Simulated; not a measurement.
# Hg6Si2O7, r2SCAN: a self-consistent calculation at fixed positions

Program: an electronic-structure code (development build), plane waves with its own PAW datasets. The cell is strained, with displaced atoms. It was generated, and needn't be a real material.

## Input

Lengths are in Å, energies in eV and positions fractional. Keys for the starting density, mixing and convergence are left out.

```yaml
crystal:
  lattice:
    - [5.61823, 3.841324, 0.121718]
    - [5.47693, -3.624995, 0.141245]
    - [1.969067, 0.054974, -5.431076]
  atoms:
    - { symbol: Hg, position: [0.118689, 0.11794, 0.9485] }
    - { symbol: Hg, position: [0.864277, 0.901168, 0.046864] }
    - { symbol: Hg, position: [0.369468, 0.868016, 0.414323] }
    - { symbol: Hg, position: [0.137586, 0.637522, 0.552834] }
    - { symbol: Hg, position: [0.664373, 0.119804, 0.554374] }
    - { symbol: Hg, position: [0.880273, 0.355007, 0.388483] }
    - { symbol: Si, position: [0.669319, 0.649384, 0.869831] }
    - { symbol: Si, position: [0.347522, 0.343868, 0.09926] }
    - { symbol: O, position: [0.308559, 0.284488, 0.880482] }
    - { symbol: O, position: [0.70826, 0.683795, 0.132417] }
    - { symbol: O, position: [0.468292, 0.155949, 0.274239] }
    - { symbol: O, position: [0.840042, 0.52923, 0.725333] }
    - { symbol: O, position: [0.532303, 0.840324, 0.715987] }
    - { symbol: O, position: [0.12485, 0.509436, 0.28249] }
    - { symbol: O, position: [0.51209, 0.490145, 0.993394] }
kpoints:
  mp_grid: { grid: [3, 3, 4], shift: [0.5, 0.5, 0.5] }
magnetization:
  spin_polarized: false
scf:
  occupations: { method: fermi_dirac, width: 0.0424 }
  lower_state_search: "off"
hamiltonian:
  pseudopotentials: { kind: paw }
  xc: r2scan
basis:
  ecutwfc: 500
```

## Result

- Free energy: -88221.6129 eV per cell, -5881.4409 eV per atom (its zero depends on the PAW datasets)
- Energy extrapolated to zero smearing: -88221.6129 eV per cell
- Valence electrons: 170
- k-points at the start of the run: 18
- Spin: not polarised

Electrons near each atom are the smooth valence density's integral over a sphere (radii in Å: Hg 1.40, Si 1.40, O 0.95). The spheres may overlap, only waves up to 11 Å⁻¹ are summed, and the values aren't ionic charges.

| Atom | Electrons |
|---|---|
| Hg 1 | 18.92 |
| Hg 2 | 18.82 |
| Hg 3 | 18.75 |
| Hg 4 | 18.84 |
| Hg 5 | 18.74 |
| Hg 6 | 18.78 |
| Si 7 | 9.23 |
| Si 8 | 7.88 |
| O 9 | 6.00 |
| O 10 | 5.85 |
| O 11 | 5.97 |
| O 12 | 6.10 |
| O 13 | 5.96 |
| O 14 | 5.84 |
| O 15 | 5.99 |

Long-wave Fourier components of the smooth valence density, as the integral over the cell of the density times exp(-iG·r), in electrons:

| h k l | d, Å | Re | Im |
|---|---|---|---|
| 1 0 0 | 6.186 | 11.6 | 3.81 |
| 0 1 0 | 5.989 | 12.4 | -0.49 |
| 0 0 1 | 5.476 | -14.2 | -7.62 |
| 1 1 0 | 5.258 | -7.70 | -1.02 |
| 1 1 1 | 4.592 | -10.1 | -3.16 |
| 1 0 1 | 4.559 | 12.7 | -0.32 |
| 0 1 1 | 4.450 | 11.0 | -3.12 |
| 1 0 -1 | 3.757 | 8.02 | 3.32 |
| 1 -1 0 | 3.731 | -20.1 | 5.90 |
| 0 1 -1 | 3.728 | 11.6 | -5.53 |
| 1 1 -1 | 3.304 | 1.65 | -3.29 |
| 2 1 1 | 3.217 | -9.44 | -4.36 |
| 2 1 0 | 3.215 | -4.10 | 1.64 |
| 1 2 0 | 3.132 | -1.71 | 0.58 |

This state isn't known to be the ground state.
